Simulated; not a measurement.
# BSc2C2HF2Na, r2SCAN: a self-consistent calculation at fixed positions

Program: an electronic-structure code (development build), plane waves with its own PAW datasets. The cell is a stack of two films. It was generated, and needn't be a real material.

## Input

Lengths are in Å, energies in eV and positions fractional. Keys for the starting density, mixing and convergence are left out.

```yaml
crystal:
  lattice:
    - [3.507072, -0.010906, -0.003885]
    - [0.840682, 5.470332, 0.002718]
    - [-0.007197, 0.004362, 6.486434]
  atoms:
    - { symbol: B, position: [0.624014, 0.869922, 0.25865] }
    - { symbol: Sc, position: [0.954532, 0.225766, 0.447031] }
    - { symbol: Sc, position: [0.318788, 0.504634, 0.100918] }
    - { symbol: C, position: [0.762601, 0.60976, 0.326624] }
    - { symbol: C, position: [0.499933, 0.105739, 0.195477] }
    - { symbol: H, position: [0.685807, 0.077228, 0.732881] }
    - { symbol: F, position: [0.657259, 0.874273, 0.669699] }
    - { symbol: F, position: [0.65948, 0.317748, 0.801518] }
    - { symbol: Na, position: [0.179514, 0.561482, 0.74773] }
kpoints:
  mp_grid: { grid: [5, 4, 3], shift: [0.0, 0.5, 0.5] }
magnetization:
  spin_polarized: false
scf:
  occupations: { method: gaussian, width: 0.0175 }
  lower_state_search: "off"
hamiltonian:
  pseudopotentials: { kind: paw }
  xc: r2scan
basis:
  ecutwfc: 500
```

## Result

- Free energy: -8064.2976 eV per cell, -896.0331 eV per atom (its zero depends on the PAW datasets)
- Energy extrapolated to zero smearing: -8064.2972 eV per cell
- Valence electrons: 57
- k-points at the start of the run: 30
- Spin: not polarised

Electrons near each atom are the smooth valence density's integral over a sphere (radii in Å: B 1.15, Sc 1.40, C 1.06, H 0.66, F 0.96, Na 1.40). The spheres may overlap, only waves up to 11 Å⁻¹ are summed, and the values aren't ionic charges.

| Atom | Electrons |
|---|---|
| B 1 | 3.68 |
| Sc 2 | 9.49 |
| Sc 3 | 9.63 |
| C 4 | 3.86 |
| C 5 | 3.97 |
| H 6 | 0.63 |
| F 7 | 6.71 |
| F 8 | 6.74 |
| Na 9 | 8.55 |

Long-wave Fourier components of the smooth valence density, as its integral over the cell times exp(-iG·r), in electrons:

| h k l | d, Å | Re | Im |
|---|---|---|---|
| 0 0 1 | 6.486 | -3.21 | 2.95 |
| 0 1 0 | 5.473 | -10.7 | -5.45 |
| 0 1 1 | 4.186 | -10.4 | -0.24 |
| 0 1 -1 | 4.180 | -6.02 | 3.87 |
| 1 0 0 | 3.468 | -3.66 | 3.65 |
| 0 0 2 | 3.243 | -12.8 | -3.22 |
| 1 1 0 | 3.149 | 0.12 | 8.80 |
| 1 0 -1 | 3.061 | -5.74 | -8.17 |
| 1 0 1 | 3.055 | -10.9 | -8.36 |
| 1 1 -1 | 2.834 | 11.4 | 8.28 |
| 1 1 1 | 2.831 | -3.22 | 12.2 |
| 0 1 2 | 2.792 | 11.0 | -6.01 |
| 0 1 -2 | 2.788 | -4.65 | -4.97 |
| 1 -1 0 | 2.750 | -5.77 | 14.4 |

This state isn't known to be the ground state.
